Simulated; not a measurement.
# As8Sr6, a composed functional: a self-consistent calculation at fixed positions

Program: an electronic-structure code (development build), plane waves with its own PAW datasets. The cell is strained, with displaced atoms. It was generated, and needn't be a real material.

## Input

Lengths are in Å, energies in eV and positions fractional. Keys for the starting density, mixing and convergence are left out.

```yaml
crystal:
  lattice:
    - [-7.383712, -0.000974, 2.974456]
    - [-0.033395, -0.002806, 5.865901]
    - [-0.017214, 8.806258, 2.928746]
  atoms:
    - { symbol: As, position: [0.828565, 0.839464, 0.000244] }
    - { symbol: As, position: [0.170291, 0.669167, 0.00551] }
    - { symbol: As, position: [0.687285, 0.944474, 0.499522] }
    - { symbol: As, position: [0.313303, 0.100848, 0.510725] }
    - { symbol: As, position: [0.336387, 0.393029, 0.842742] }
    - { symbol: As, position: [0.695055, 0.561071, 0.139984] }
    - { symbol: As, position: [0.180663, 0.965703, 0.346506] }
    - { symbol: As, position: [0.835981, 0.463581, 0.657466] }
    - { symbol: Sr, position: [0.97999, 0.231156, 0.012466] }
    - { symbol: Sr, position: [0.509019, 0.486335, 0.487781] }
    - { symbol: Sr, position: [0.459882, 0.192209, 0.167806] }
    - { symbol: Sr, position: [0.509732, 0.800335, 0.835292] }
    - { symbol: Sr, position: [0.012186, 0.841258, 0.675278] }
    - { symbol: Sr, position: [0.991255, 0.528513, 0.34636] }
kpoints:
  mp_grid: { grid: [3, 4, 2], shift: [0.5, 0.5, 0.5] }
magnetization:
  spin_polarized: false
scf:
  occupations: { method: methfessel_paxton, width: 0.0291 }
  lower_state_search: "off"
hamiltonian:
  pseudopotentials: { kind: paw }
  xc: { exchange: r2scan, correlation: pbe }
basis:
  ecutwfc: 500
```

## Result

- Free energy: -60255.8828 eV per cell, -4303.9916 eV per atom (its zero depends on the PAW datasets)
- Energy extrapolated to zero smearing: -60255.8828 eV per cell
- Valence electrons: 180
- k-points at the start of the run: 12
- Spin: not polarised

Electrons near each atom are the smooth valence density's integral over a sphere (radii in Å: As 1.40, Sr 1.40). The spheres may overlap, only waves up to 11 Å⁻¹ are summed, and the values aren't ionic charges.

| Atom | Electrons |
|---|---|
| As 1 | 14.30 |
| As 2 | 14.22 |
| As 3 | 14.06 |
| As 4 | 14.13 |
| As 5 | 14.17 |
| As 6 | 14.37 |
| As 7 | 14.21 |
| As 8 | 14.11 |
| Sr 9 | 8.09 |
| Sr 10 | 8.05 |
| Sr 11 | 8.07 |
| Sr 12 | 8.06 |
| Sr 13 | 8.09 |
| Sr 14 | 8.09 |

Long-wave Fourier components of the smooth valence density, as the integral over the cell of the density times exp(-iG·r), in electrons:

| h k l | d, Å | Re | Im |
|---|---|---|---|
| 0 0 1 | 8.808 | 0.86 | 0.72 |
| 1 0 0 | 7.367 | 3.89 | 0.32 |
| 1 0 1 | 5.651 | 8.02 | 0.79 |
| 1 0 -1 | 5.650 | 9.81 | 3.51 |
| 1 1 0 | 5.226 | -18.3 | 1.18 |
| 1 1 1 | 5.223 | -2.16 | 18.7 |
| 0 1 0 | 5.189 | -3.90 | 15.2 |
| 0 1 1 | 5.186 | -23.4 | 4.36 |
| 0 0 2 | 4.404 | 32.8 | -2.04 |
| 1 1 -1 | 4.004 | 21.2 | 20.7 |
| 1 1 2 | 4.001 | -20.1 | 22.8 |
| 0 1 -1 | 3.988 | -22.2 | 23.3 |
| 0 1 2 | 3.984 | 18.5 | 23.1 |
| 1 0 2 | 3.780 | 35.6 | -0.11 |

This state isn't known to be the ground state.
